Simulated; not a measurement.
# Ru2Hf2, PBE with spin-orbit coupling: a self-consistent calculation at fixed positions

Program: an electronic-structure code (development build), plane waves with its own PAW datasets. The cell is strained, with displaced atoms. It was generated, and needn't be a real material.

## Input

Lengths are in Å, energies in eV and positions fractional. Keys for the starting density, mixing and convergence are left out.

```yaml
crystal:
  lattice:
    - [6.785486, -0.005916, -0.287566]
    - [-0.002958, 3.237202, 0.00756]
    - [-0.143783, 0.00756, 3.151366]
  atoms:
    - { symbol: Ru, position: [0.24888, 0.510392, 0.523903], spin: 2, spin_axis: [-0.04558, 0.0024, 0.99896] }
    - { symbol: Ru, position: [0.735347, 0.499132, 0.514001], spin: 2, spin_axis: [-0.04558, 0.0024, 0.99896] }
    - { symbol: Hf, position: [0.006644, 0.01057, 0.003854] }
    - { symbol: Hf, position: [0.494884, 0.996618, 0.987049] }
kpoints:
  mp_grid: { grid: [3, 6, 6], shift: [0.0, 0.0, 0.5] }
magnetization:
  noncollinear: true
  spin_orbit: true
scf:
  occupations: { method: methfessel_paxton, width: 0.1205 }
hamiltonian:
  pseudopotentials: { kind: paw_fr }
  xc: pbe
basis:
  ecutwfc: 420
```

## Result

- Free energy: -43243.2002 eV per cell, -10810.8000 eV per atom (its zero depends on the PAW datasets)
- Energy extrapolated to zero smearing: -43243.2002 eV per cell
- Valence electrons: 84
- k-points at the start of the run: 108
- Spin: spinor wavefunctions, with every site's spin moment under 0.01 μB

Electrons near each atom are the smooth valence density's integral over a sphere (radii in Å: Ru 1.40, Hf 1.40). The spheres may overlap, only waves up to 11 Å⁻¹ are summed, and the values aren't ionic charges.

| Atom | Electrons |
|---|---|
| Ru 1 | 15.31 |
| Ru 2 | 15.21 |
| Hf 3 | 24.08 |
| Hf 4 | 24.19 |

Long-wave Fourier components of the smooth valence density, as its integral over the cell times exp(-iG·r), in electrons:

| h k l | d, Å | Re | Im |
|---|---|---|---|
| 1 0 0 | 6.765 | -1.24 | -1.80 |
| 2 0 0 | 3.383 | 16.0 | -2.49 |
| 0 1 0 | 3.237 | 15.8 | -0.20 |
| 0 0 1 | 3.142 | 15.8 | 3.44 |
| 1 0 -1 | 2.951 | 0.21 | 0.59 |
| 1 -1 0 | 2.922 | 0.11 | 0.25 |
| 1 1 0 | 2.918 | 1.38 | -2.72 |
| 1 0 1 | 2.759 | 1.37 | -3.02 |
| 2 0 -1 | 2.410 | 44.1 | 2.16 |
| 2 -1 0 | 2.341 | 43.0 | 2.25 |
| 2 1 0 | 2.337 | 42.7 | 0.09 |
| 0 1 1 | 2.260 | 41.2 | -1.89 |
| 3 0 0 | 2.255 | 1.70 | -2.79 |
| 0 1 -1 | 2.250 | 41.2 | -0.18 |

This state isn't known to be the ground state.
